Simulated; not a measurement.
# CdSnNa2S4, ωPBEh: a self-consistent calculation at fixed positions

Program: an electronic-structure code (development build), plane waves with its own PAW datasets. The cell matches entry 7011307 of the Crystallography Open Database, at 1.014 times its volume per atom.

## Input

Lengths are in Å, energies in eV and positions fractional. Keys for the starting density, mixing and convergence are left out.

```yaml
crystal:
  lattice:
    - [4.662818, 4.732645, 0.0]
    - [4.662818, -4.732645, 0.0]
    - [4.669952, 0.0, -4.697752]
  atoms:
    - { symbol: Cd, position: [0.0054, 0.9946, 0.5] }
    - { symbol: Sn, position: [0.25505, 0.74495, 0.0] }
    - { symbol: Na, position: [0.7966, 0.2034, 0.0] }
    - { symbol: Na, position: [0.5373, 0.4627, 0.5] }
    - { symbol: S, position: [0.6156, 0.8502, 0.9741] }
    - { symbol: S, position: [0.1498, 0.3844, 0.0259] }
    - { symbol: S, position: [0.3335, 0.0803, 0.5618] }
    - { symbol: S, position: [0.9197, 0.6665, 0.4382] }
kpoints:
  mp_grid: { grid: [2, 2, 2], shift: [0, 0, 0] }
magnetization:
  spin_polarized: false
scf:
  occupations: { method: fermi_dirac }
hamiltonian:
  pseudopotentials: { kind: paw }
  xc: wpbeh
basis:
  ecutwfc: 420
```

## Result

The hybrid ran on the mesh above. Its free energy and density were then corrected to a 4×4×4 mesh, by adding the change that a PBE run showed between the two meshes.

- Free energy: -20874.5899 eV per cell, -2609.3237 eV per atom (its zero depends on the PAW datasets)
- Valence electrons: 76
- k-points at the start of the run: 6
- Spin: not polarised

Electrons near each atom are the smooth valence density's integral over a sphere (radii in Å: Cd 1.40, Sn 1.40, Na 1.40, S 1.32). The spheres may overlap, only waves up to 11 Å⁻¹ are summed, and the values aren't ionic charges.

| Atom | Electrons |
|---|---|
| Cd 1 | 18.77 |
| Sn 2 | 12.39 |
| Na 3 | 8.20 |
| Na 4 | 8.33 |
| S 5 | 5.39 |
| S 6 | 5.39 |
| S 7 | 5.39 |
| S 8 | 5.39 |

Long-wave Fourier components of the smooth valence density, as its integral over the cell times exp(-iG·r), in electrons:

| h k l | d, Å | Re | Im |
|---|---|---|---|
| 0 1 1 | 5.427 | -8.80 | 7.54 |
| 1 0 1 | 5.427 | -8.80 | -7.54 |
| 0 1 0 | 5.421 | 12.6 | 5.04 |
| 1 0 0 | 5.421 | 12.6 | -5.04 |
| 1 -1 0 | 4.733 | 7.03 | 0.28 |
| 0 0 1 | 4.698 | -5.48 | 0.00 |
| 1 1 1 | 4.663 | -5.52 | 0.00 |
| 1 -1 1 | 3.334 | -34.2 | 20.5 |
| 1 -1 -1 | 3.334 | -34.2 | 20.5 |
| 0 2 1 | 3.321 | -35.6 | 3.56 |
| 2 0 1 | 3.321 | -35.6 | -3.56 |
| 1 1 2 | 3.312 | 25.3 | 0.00 |
| 1 1 0 | 3.307 | 25.3 | 0.00 |
| 1 -2 -1 | 2.849 | -11.8 | -0.91 |

This state isn't known to be the ground state.
